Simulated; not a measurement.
# Mn2P2Li2, PBE: a self-consistent calculation at fixed positions

Program: an electronic-structure code (development build), plane waves with its own PAW datasets. The cell is strained, with displaced atoms. It was generated, and needn't be a real material.

## Input

Lengths are in Å, energies in eV and positions fractional. Keys for the starting density, mixing and convergence are left out.

```yaml
crystal:
  lattice:
    - [4.286962, -0.033625, 0.010111]
    - [-0.033625, 4.276882, 0.002564]
    - [0.014573, 0.003695, 6.118765]
  atoms:
    - { symbol: Mn, position: [0.042371, 0.002882, 0.995133] }
    - { symbol: Mn, position: [0.508242, 0.513501, 0.013718] }
    - { symbol: P, position: [0.008874, 0.5288, 0.743032] }
    - { symbol: P, position: [0.46168, 0.030577, 0.234889] }
    - { symbol: Li, position: [0.031147, 0.000729, 0.490255] }
    - { symbol: Li, position: [0.547802, 0.489519, 0.482871] }
kpoints:
  mp_grid: { grid: [4, 4, 3], shift: [0.5, 0.5, 0.0] }
magnetization:
  spin_polarized: false
scf:
  occupations: { method: fermi_dirac }
  lower_state_search: "off"
hamiltonian:
  pseudopotentials: { kind: paw }
  xc: pbe
basis:
  ecutwfc: 420
```

## Result

- Free energy: -9717.8223 eV per cell, -1619.6371 eV per atom (its zero depends on the PAW datasets)
- Energy extrapolated to zero smearing: -9717.6678 eV per cell
- Valence electrons: 46
- k-points at the start of the run: 24
- Spin: not polarised

Electrons near each atom are the smooth valence density's integral over a sphere (radii in Å: Mn 1.40, P 1.39, Li 1.40). The spheres may overlap, only waves up to 11 Å⁻¹ are summed, and the values aren't ionic charges.

| Atom | Electrons |
|---|---|
| Mn 1 | 14.18 |
| Mn 2 | 14.12 |
| P 3 | 4.36 |
| P 4 | 4.53 |
| Li 5 | 2.71 |
| Li 6 | 2.67 |

Long-wave Fourier components of the smooth valence density, as its integral over the cell times exp(-iG·r), in electrons:

| h k l | d, Å | Re | Im |
|---|---|---|---|
| 0 0 1 | 6.119 | 22.2 | -1.16 |
| 1 0 0 | 4.287 | -0.28 | -3.34 |
| 0 1 0 | 4.277 | 0.05 | 0.63 |
| 1 0 1 | 3.519 | -1.02 | 3.41 |
| 0 1 1 | 3.507 | -0.43 | -2.40 |
| 0 1 -1 | 3.503 | 1.21 | 4.05 |
| 1 0 -1 | 3.503 | -0.46 | -8.69 |
| 0 0 2 | 3.059 | 20.7 | -1.07 |
| 1 -1 0 | 3.051 | 20.6 | -4.36 |
| 1 1 0 | 3.004 | 20.3 | -4.80 |
| 1 -1 1 | 2.733 | 15.3 | -2.14 |
| 1 -1 -1 | 2.728 | 16.2 | -0.20 |
| 1 1 1 | 2.701 | 14.9 | -4.10 |
| 1 1 -1 | 2.692 | 15.8 | -2.49 |

This state isn't known to be the ground state.
